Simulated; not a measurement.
# Pr4Sn2Zn9, PBE: a self-consistent calculation at fixed positions

Program: an electronic-structure code (development build), plane waves with its own PAW datasets. The cell is a crystal's, with a point defect. It was generated, and needn't be a real material.

## Input

Lengths are in Å, energies in eV and positions fractional. Keys for the starting density, mixing and convergence are left out.

```yaml
crystal:
  lattice:
    - [4.61112, -0.001802, 0.003075]
    - [2.308894, -8.521728, -0.001411]
    - [-0.006234, -0.00323, -9.338087]
  atoms:
    - { symbol: Pr, position: [0.793664, 0.401224, 0.760926] }
    - { symbol: Pr, position: [0.197643, 0.582258, 0.252585] }
    - { symbol: Pr, position: [0.025172, 0.993024, 0.992681] }
    - { symbol: Pr, position: [0.97849, 0.992192, 0.499467] }
    - { symbol: Sn, position: [0.448331, 0.106921, 0.76237] }
    - { symbol: Sn, position: [0.588191, 0.896163, 0.257015] }
    - { symbol: Zn, position: [0.164378, 0.628761, 0.911668] }
    - { symbol: Zn, position: [0.835308, 0.365826, 0.382661] }
    - { symbol: Zn, position: [0.809121, 0.376178, 0.102741] }
    - { symbol: Zn, position: [0.176858, 0.630998, 0.593892] }
    - { symbol: Zn, position: [0.32818, 0.311043, 0.987754] }
    - { symbol: Zn, position: [0.671798, 0.68049, 0.008889] }
    - { symbol: Zn, position: [0.349963, 0.307977, 0.527855] }
    - { symbol: Zn, position: [0.598501, 0.789652, 0.748455] }
    - { symbol: Zn, position: [0.39952, 0.208784, 0.254794] }
kpoints:
  mp_grid: { grid: [4, 2, 2], shift: [0.0, 0.5, 0.0] }
magnetization:
  spin_polarized: false
scf:
  occupations: { method: fermi_dirac }
  lower_state_search: "off"
hamiltonian:
  pseudopotentials: { kind: paw }
  xc: pbe
basis:
  ecutwfc: 420
```

## Result

- Free energy: -69660.1730 eV per cell, -4644.0115 eV per atom (its zero depends on the PAW datasets)
- Energy extrapolated to zero smearing: -69659.1372 eV per cell
- Valence electrons: 188
- k-points at the start of the run: 8
- Spin: not polarised

Electrons near each atom are the smooth valence density's integral over a sphere (radii in Å: Pr 1.40, Sn 1.40, Zn 1.40). The spheres may overlap, only waves up to 11 Å⁻¹ are summed, and the values aren't ionic charges.

| Atom | Electrons |
|---|---|
| Pr 1 | 10.35 |
| Pr 2 | 10.37 |
| Pr 3 | 10.32 |
| Pr 4 | 10.34 |
| Sn 5 | 12.36 |
| Sn 6 | 12.30 |
| Zn 7 | 11.26 |
| Zn 8 | 11.16 |
| Zn 9 | 11.28 |
| Zn 10 | 11.01 |
| Zn 11 | 11.29 |
| Zn 12 | 11.30 |
| Zn 13 | 11.20 |
| Zn 14 | 11.10 |
| Zn 15 | 11.18 |

Long-wave Fourier components of the smooth valence density, as its integral over the cell times exp(-iG·r), in electrons:

| h k l | d, Å | Re | Im |
|---|---|---|---|
| 0 0 1 | 9.338 | 13.1 | 0.49 |
| 0 1 0 | 8.521 | -14.7 | -10.9 |
| 0 1 1 | 6.296 | -16.8 | 10.0 |
| 0 1 -1 | 6.292 | 4.44 | 7.03 |
| 0 0 2 | 4.669 | -0.02 | 2.44 |
| 1 1 0 | 4.452 | -19.6 | 11.7 |
| 1 0 0 | 4.450 | -10.7 | -5.63 |
| 0 2 0 | 4.260 | -12.1 | 7.85 |
| 0 1 2 | 4.096 | -9.06 | -0.75 |
| 0 1 -2 | 4.093 | -12.8 | -7.08 |
| 1 1 -1 | 4.020 | -5.26 | -11.1 |
| 1 0 -1 | 4.020 | -8.84 | 9.47 |
| 1 1 1 | 4.017 | -7.26 | -10.7 |
| 1 0 1 | 4.015 | 1.56 | 4.22 |

This state isn't known to be the ground state.
